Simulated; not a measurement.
# La2O2F2, a composed functional: a self-consistent calculation at fixed positions

Program: an electronic-structure code (development build), plane waves with its own PAW datasets. The cell is strained, with displaced atoms. It was generated, and needn't be a real material.

## Input

Lengths are in Å, energies in eV and positions fractional. Keys for the starting density, mixing and convergence are left out.

```yaml
crystal:
  lattice:
    - [4.0976, -0.012868, 0.013564]
    - [-2.059944, 3.574616, -0.009423]
    - [-2.029956, 1.190754, 6.787986]
  atoms:
    - { symbol: La, position: [0.233107, 0.766127, 0.721004] }
    - { symbol: La, position: [0.740639, 0.257003, 0.275519] }
    - { symbol: O, position: [0.396382, 0.637728, 0.117996] }
    - { symbol: O, position: [0.66829, 0.373058, 0.890776] }
    - { symbol: F, position: [0.119234, 0.881482, 0.350444] }
    - { symbol: F, position: [0.867013, 0.068951, 0.639109] }
kpoints:
  mp_grid: { grid: [5, 5, 3], shift: [0.5, 0.5, 0.0] }
magnetization:
  spin_polarized: false
scf:
  occupations: { method: fermi_dirac }
  lower_state_search: "off"
hamiltonian:
  pseudopotentials: { kind: paw }
  xc:
    exchange: { pbe: { weight: 1.0, kappa: 0.459, mu: 0.2009 } }
    correlation: lda
total_charge: 1
basis:
  ecutwfc: 420
```

## Result

- Free energy: -15359.7172 eV per cell, -2559.9529 eV per atom (its zero depends on the PAW datasets)
- Energy extrapolated to zero smearing: -15359.6144 eV per cell
- Valence electrons: 47
- k-points at the start of the run: 38
- Spin: not polarised

Electrons near each atom are the smooth valence density's integral over a sphere (radii in Å: La 1.40, O 0.95, F 0.96). The spheres may overlap, only waves up to 11 Å⁻¹ are summed, and the values aren't ionic charges.

| Atom | Electrons |
|---|---|
| La 1 | 8.07 |
| La 2 | 8.08 |
| O 3 | 5.47 |
| O 4 | 5.47 |
| F 5 | 6.75 |
| F 6 | 6.76 |

Long-wave Fourier components of the smooth valence density, as its integral over the cell times exp(-iG·r), in electrons:

| h k l | d, Å | Re | Im |
|---|---|---|---|
| 0 0 1 | 6.795 | -2.25 | -0.57 |
| 0 1 0 | 3.516 | 3.37 | 1.74 |
| 1 -1 -1 | 3.506 | 1.69 | 0.08 |
| 1 0 0 | 3.494 | 2.18 | 1.71 |
| 0 0 2 | 3.398 | -10.6 | -0.44 |
| 1 -1 0 | 3.370 | -8.45 | -1.55 |
| 0 1 1 | 3.366 | -10.6 | 0.42 |
| 1 0 -1 | 3.342 | -7.94 | -0.66 |
| 0 1 -1 | 2.925 | -11.6 | -1.86 |
| 1 0 1 | 2.916 | -11.8 | 1.90 |
| 1 -1 -2 | 2.911 | -12.1 | 3.93 |
| 1 -1 1 | 2.692 | -2.93 | 0.04 |
| 0 1 2 | 2.683 | 0.06 | -2.24 |
| 1 0 -2 | 2.668 | -1.29 | -0.49 |

This state isn't known to be the ground state.
